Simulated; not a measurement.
# SnCa3O, PBE: a self-consistent calculation at fixed positions

Program: an electronic-structure code (development build), plane waves with its own PAW datasets. The cell is disordered. It was generated, and needn't be a real material.

## Input

Lengths are in Å, energies in eV and positions fractional. Keys for the starting density, mixing and convergence are left out.

```yaml
crystal:
  lattice:
    - [5.690287, 0.600813, 0.398892]
    - [0.551053, 4.664768, -0.130858]
    - [-0.068083, 0.215703, 4.386114]
  atoms:
    - { symbol: Sn, position: [0.472429, 0.54281, 0.436653] }
    - { symbol: Ca, position: [0.318904, 0.076455, 0.793586] }
    - { symbol: Ca, position: [0.952845, 0.620175, 0.551248] }
    - { symbol: Ca, position: [0.796117, 0.109453, 0.05562] }
    - { symbol: O, position: [0.170453, 0.97662, 0.311557] }
kpoints:
  mp_grid: { grid: [3, 4, 4], shift: [0.0, 0.5, 0.5] }
magnetization:
  spin_polarized: false
scf:
  occupations: { method: fermi_dirac }
  lower_state_search: "off"
hamiltonian:
  pseudopotentials: { kind: paw }
  xc: pbe
basis:
  ecutwfc: 420
```

## Result

- Free energy: -12042.5793 eV per cell, -2408.5159 eV per atom (its zero depends on the PAW datasets)
- Energy extrapolated to zero smearing: -12042.5218 eV per cell
- Valence electrons: 50
- k-points at the start of the run: 24
- Spin: not polarised

Electrons near each atom are the smooth valence density's integral over a sphere (radii in Å: Sn 1.40, Ca 1.40, O 0.95). The spheres may overlap, only waves up to 11 Å⁻¹ are summed, and the values aren't ionic charges.

| Atom | Electrons |
|---|---|
| Sn 1 | 12.39 |
| Ca 2 | 8.61 |
| Ca 3 | 8.59 |
| Ca 4 | 8.57 |
| O 5 | 5.56 |

Long-wave Fourier components of the smooth valence density, as its integral over the cell times exp(-iG·r), in electrons:

| h k l | d, Å | Re | Im |
|---|---|---|---|
| 1 0 0 | 5.588 | -2.34 | -4.16 |
| 0 1 0 | 4.585 | 1.66 | 0.59 |
| 0 0 1 | 4.384 | -10.0 | -2.27 |
| 1 1 0 | 3.997 | 7.26 | -2.45 |
| 1 0 1 | 3.548 | 5.27 | 5.46 |
| 1 0 -1 | 3.359 | 0.36 | 5.28 |
| 1 -1 0 | 3.218 | 4.62 | -6.32 |
| 0 1 1 | 3.179 | 17.0 | -9.37 |
| 0 1 -1 | 3.159 | 13.9 | -11.3 |
| 1 1 1 | 3.024 | -0.56 | -11.5 |
| 1 1 -1 | 2.889 | -0.43 | 14.3 |
| 2 0 0 | 2.794 | 1.17 | 8.73 |
| 2 1 0 | 2.657 | -16.3 | 6.29 |
| 1 -1 1 | 2.630 | -0.68 | 1.81 |

This state isn't known to be the ground state.
